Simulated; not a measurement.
# Hg2Cs4S4, r2SCAN with spin-orbit coupling: a self-consistent calculation at fixed positions

Program: an electronic-structure code (development build), plane waves with its own PAW datasets. The cell is a known structure type with other elements put in, at an estimated volume. It was generated, and needn't be a real material.

## Input

Lengths are in Å, energies in eV and positions fractional. Keys for the starting density, mixing and convergence are left out.

```yaml
crystal:
  lattice:
    - [8.097821, 0.0, 0.0]
    - [0.0, 10.220297, 0.0]
    - [0.0, 0.0, 4.661078]
  atoms:
    - { symbol: Hg, position: [0.5, 0.5, 0.0] }
    - { symbol: Hg, position: [0.0, 0.0, 0.0] }
    - { symbol: Cs, position: [0.39222, 0.83311, 0.5] }
    - { symbol: Cs, position: [0.60778, 0.16689, 0.5] }
    - { symbol: Cs, position: [0.89222, 0.66689, 0.5] }
    - { symbol: Cs, position: [0.10778, 0.33311, 0.5] }
    - { symbol: S, position: [0.23025, 0.59445, 0.0] }
    - { symbol: S, position: [0.76975, 0.40555, 0.0] }
    - { symbol: S, position: [0.73025, 0.90555, 0.0] }
    - { symbol: S, position: [0.26975, 0.09445, 0.0] }
kpoints:
  mp_grid: { grid: [3, 2, 4], shift: [0.5, 0.0, 0.5] }
magnetization:
  noncollinear: true
  spin_orbit: true
scf:
  occupations: { method: fermi_dirac }
hamiltonian:
  pseudopotentials: { kind: paw_fr }
  xc: r2scan
basis:
  ecutwfc: 500
```

## Result

- Free energy: -53930.5824 eV per cell, -5393.0582 eV per atom (its zero depends on the PAW datasets)
- Energy extrapolated to zero smearing: -53930.5824 eV per cell
- Valence electrons: 100
- k-points at the start of the run: 8
- Spin: spinor wavefunctions, with every site's spin moment under 0.01 μB

Electrons near each atom are the smooth valence density's integral over a sphere (radii in Å: Hg 1.40, Cs 1.40, S 1.32). The spheres may overlap, only waves up to 11 Å⁻¹ are summed, and the values aren't ionic charges.

| Atom | Electrons |
|---|---|
| Hg 1 | 18.64 |
| Hg 2 | 18.64 |
| Cs 3 | 6.68 |
| Cs 4 | 6.68 |
| Cs 5 | 6.68 |
| Cs 6 | 6.68 |
| S 7 | 5.26 |
| S 8 | 5.26 |
| S 9 | 5.26 |
| S 10 | 5.26 |

Long-wave Fourier components of the smooth valence density, as its integral over the cell times exp(-iG·r), in electrons:

| h k l | d, Å | Re | Im |
|---|---|---|---|
| 1 1 0 | 6.347 | 22.7 | 0.00 |
| 1 -1 0 | 6.347 | 22.7 | 0.00 |
| 0 2 0 | 5.110 | 28.8 | 0.00 |
| 0 0 1 | 4.661 | 28.3 | 0.00 |
| 1 2 0 | 4.322 | -4.68 | 0.00 |
| 1 -2 0 | 4.322 | 4.68 | 0.00 |
| 2 0 0 | 4.049 | 18.5 | 0.00 |
| 2 1 0 | 3.764 | -12.9 | 0.00 |
| 2 -1 0 | 3.764 | 12.9 | 0.00 |
| 1 1 1 | 3.757 | 34.4 | 0.00 |
| 1 1 -1 | 3.757 | 34.4 | 0.00 |
| 1 -1 1 | 3.757 | 34.4 | 0.00 |
| 1 -1 -1 | 3.757 | 34.4 | 0.00 |
| 0 2 1 | 3.444 | 40.1 | 0.00 |

This state isn't known to be the ground state.
